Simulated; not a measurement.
# Br2Yb2O2, PBE: a self-consistent calculation at fixed positions

Program: an electronic-structure code (development build), plane waves with its own PAW datasets. The cell is strained, with displaced atoms. It was generated, and needn't be a real material.

## Input

Lengths are in Å, energies in eV and positions fractional. Keys for the starting density, mixing and convergence are left out.

```yaml
crystal:
  lattice:
    - [3.731044, -0.013025, -0.036224]
    - [-0.013025, 3.718486, -0.020379]
    - [-0.079527, -0.044741, 8.373954]
  atoms:
    - { symbol: Br, position: [0.979374, 0.491, 0.671524] }
    - { symbol: Br, position: [0.487145, 0.982461, 0.331862] }
    - { symbol: Yb, position: [0.018296, 0.459114, 0.139531] }
    - { symbol: Yb, position: [0.505216, 0.011504, 0.87015] }
    - { symbol: O, position: [0.028291, 0.00206, 0.006404] }
    - { symbol: O, position: [0.490977, 0.475532, 0.009158] }
kpoints:
  mp_grid: { grid: [5, 5, 2], shift: [0.0, 0.0, 0.0] }
magnetization:
  spin_polarized: false
scf:
  occupations: { method: fermi_dirac, width: 0.1266 }
  lower_state_search: "off"
hamiltonian:
  pseudopotentials: { kind: paw }
  xc: pbe
basis:
  ecutwfc: 420
```

## Result

- Free energy: -34300.2880 eV per cell, -5716.7147 eV per atom (its zero depends on the PAW datasets)
- Energy extrapolated to zero smearing: -34299.9555 eV per cell
- Valence electrons: 74
- k-points at the start of the run: 26
- Spin: not polarised

Electrons near each atom are the smooth valence density's integral over a sphere (radii in Å: Br 1.40, Yb 1.40, O 0.95). The spheres may overlap, only waves up to 11 Å⁻¹ are summed, and the values aren't ionic charges.

| Atom | Electrons |
|---|---|
| Br 1 | 6.10 |
| Br 2 | 6.11 |
| Yb 3 | 22.33 |
| Yb 4 | 22.24 |
| O 5 | 5.79 |
| O 6 | 5.79 |

Long-wave Fourier components of the smooth valence density, as the integral over the cell of the density times exp(-iG·r), in electrons:

| h k l | d, Å | Re | Im |
|---|---|---|---|
| 0 0 1 | 8.372 | 35.4 | -1.42 |
| 0 0 2 | 4.186 | 1.15 | -0.66 |
| 1 0 0 | 3.731 | -0.20 | -2.49 |
| 0 1 0 | 3.718 | 0.59 | -6.59 |
| 1 0 -1 | 3.432 | 1.85 | 17.7 |
| 0 1 -1 | 3.412 | 3.16 | -24.2 |
| 0 1 1 | 3.385 | -0.89 | 14.9 |
| 1 0 1 | 3.383 | -3.53 | -21.9 |
| 1 0 -2 | 2.812 | -0.08 | 34.3 |
| 0 1 -2 | 2.795 | 5.19 | -34.8 |
| 0 0 3 | 2.791 | -12.3 | 0.94 |
| 0 1 2 | 2.765 | -1.24 | 34.5 |
| 1 0 2 | 2.759 | -3.91 | -35.4 |
| 1 -1 0 | 2.643 | -25.2 | 3.70 |

This state isn't known to be the ground state.
